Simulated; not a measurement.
# Ga2RuLaPd2, PBE: a self-consistent calculation at fixed positions

Program: an electronic-structure code (development build), plane waves with its own PAW datasets. The cell is a crystal's, with a point defect. It was generated, and needn't be a real material.

## Input

Lengths are in Å, energies in eV and positions fractional. Keys for the starting density, mixing and convergence are left out.

```yaml
crystal:
  lattice:
    - [5.45609, 0.012023, -0.06532]
    - [-2.717633, 4.725218, 0.014474]
    - [-0.051305, -0.016494, 4.313493]
  atoms:
    - { symbol: Ga, position: [0.481341, 0.990902, 0.505653] }
    - { symbol: Ru, position: [0.492733, 0.504963, 0.495001] }
    - { symbol: Ga, position: [0.993301, 0.503474, 0.514449] }
    - { symbol: La, position: [0.977862, 0.006194, 0.964255] }
    - { symbol: Pd, position: [0.295508, 0.639545, 0.033671] }
    - { symbol: Pd, position: [0.677059, 0.359616, 0.002955] }
kpoints:
  mp_grid: { grid: [4, 4, 4], shift: [0.5, 0.5, 0.5] }
magnetization:
  spin_polarized: false
scf:
  occupations: { method: fermi_dirac }
  lower_state_search: "off"
hamiltonian:
  pseudopotentials: { kind: paw }
  xc: pbe
basis:
  ecutwfc: 420
```

## Result

- Free energy: -33643.6864 eV per cell, -5607.2811 eV per atom (its zero depends on the PAW datasets)
- Energy extrapolated to zero smearing: -33643.6226 eV per cell
- Valence electrons: 89
- k-points at the start of the run: 32
- Spin: not polarised

Electrons near each atom are the smooth valence density's integral over a sphere (radii in Å: Ga 1.40, Ru 1.40, La 1.40, Pd 1.40). The spheres may overlap, only waves up to 11 Å⁻¹ are summed, and the values aren't ionic charges.

| Atom | Electrons |
|---|---|
| Ga 1 | 12.12 |
| Ru 2 | 15.10 |
| Ga 3 | 12.24 |
| La 4 | 8.19 |
| Pd 5 | 17.50 |
| Pd 6 | 17.43 |

Long-wave Fourier components of the smooth valence density, as its integral over the cell times exp(-iG·r), in electrons:

| h k l | d, Å | Re | Im |
|---|---|---|---|
| 1 0 0 | 4.735 | -16.8 | -1.37 |
| 0 1 0 | 4.731 | -25.1 | 0.95 |
| 1 -1 0 | 4.717 | -16.6 | -0.33 |
| 0 0 1 | 4.312 | 1.17 | -0.90 |
| 1 0 -1 | 3.228 | 8.21 | -1.38 |
| 1 -1 -1 | 3.210 | -0.83 | -1.10 |
| 0 1 -1 | 3.199 | -2.75 | -4.07 |
| 0 1 1 | 3.175 | 0.84 | 1.07 |
| 1 -1 1 | 3.156 | 2.86 | 0.91 |
| 1 0 1 | 3.150 | 3.16 | 3.85 |
| 1 1 0 | 2.736 | 15.2 | 0.59 |
| 2 -1 0 | 2.727 | 15.3 | 4.15 |
| 1 -2 0 | 2.725 | 15.5 | 2.17 |
| 2 0 0 | 2.367 | 11.6 | 1.47 |

This state isn't known to be the ground state.
